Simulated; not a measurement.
# Sc4S4, PBE: a self-consistent calculation at fixed positions

Program: an electronic-structure code (development build), plane waves with its own PAW datasets. The cell is strained, with displaced atoms. It was generated, and needn't be a real material.

## Input

Lengths are in Å, energies in eV and positions fractional. Keys for the starting density, mixing and convergence are left out.

```yaml
crystal:
  lattice:
    - [-5.088122, -0.000208, -0.007697]
    - [0.007697, -0.004435, 5.114876]
    - [2.548117, 5.105231, 2.556851]
  atoms:
    - { symbol: Sc, position: [0.747409, 0.257837, 0.496584] }
    - { symbol: Sc, position: [0.258595, 0.740802, 0.50436] }
    - { symbol: Sc, position: [0.991623, 0.502533, 0.994163] }
    - { symbol: Sc, position: [0.505883, 0.995939, 0.999733] }
    - { symbol: S, position: [0.997611, 0.992276, 0.996867] }
    - { symbol: S, position: [0.504651, 0.502952, 0.989847] }
    - { symbol: S, position: [0.744187, 0.755293, 0.500656] }
    - { symbol: S, position: [0.253225, 0.244105, 0.498397] }
kpoints:
  mp_grid: { grid: [4, 4, 4], shift: [0.5, 0.0, 0.5] }
magnetization:
  spin_polarized: false
scf:
  occupations: { method: fermi_dirac, width: 0.0181 }
  lower_state_search: "off"
hamiltonian:
  pseudopotentials: { kind: paw }
  xc: pbe
basis:
  ecutwfc: 420
```

## Result

- Free energy: -12166.2861 eV per cell, -1520.7858 eV per atom (its zero depends on the PAW datasets)
- Energy extrapolated to zero smearing: -12166.2825 eV per cell
- Valence electrons: 68
- k-points at the start of the run: 32
- Spin: not polarised

Electrons near each atom are the smooth valence density's integral over a sphere (radii in Å: Sc 1.40, S 1.32). The spheres may overlap, only waves up to 11 Å⁻¹ are summed, and the values aren't ionic charges.

| Atom | Electrons |
|---|---|
| Sc 1 | 9.80 |
| Sc 2 | 9.83 |
| Sc 3 | 9.83 |
| Sc 4 | 9.81 |
| S 5 | 5.61 |
| S 6 | 5.63 |
| S 7 | 5.63 |
| S 8 | 5.61 |

Long-wave Fourier components of the smooth valence density, as its integral over the cell times exp(-iG·r), in electrons:

| h k l | d, Å | Re | Im |
|---|---|---|---|
| 0 0 1 | 5.107 | -0.01 | 0.75 |
| 0 1 0 | 4.577 | -0.61 | 0.64 |
| 0 1 1 | 4.570 | 0.12 | 0.15 |
| 1 0 -1 | 4.554 | 0.51 | 0.84 |
| 1 0 0 | 4.554 | -0.85 | 0.96 |
| 1 -1 -1 | 3.613 | -0.01 | -0.54 |
| 1 1 0 | 3.602 | -0.01 | -0.42 |
| 1 -1 0 | 2.951 | -14.6 | 0.17 |
| 1 -1 -2 | 2.948 | -14.7 | 0.10 |
| 1 1 -1 | 2.945 | -14.7 | 0.09 |
| 1 1 1 | 2.942 | -14.7 | 0.16 |
| 0 1 -1 | 2.837 | 0.84 | 0.76 |
| 0 1 2 | 2.832 | 0.20 | -0.22 |
| 1 0 -2 | 2.830 | -0.01 | 0.45 |

This state isn't known to be the ground state.
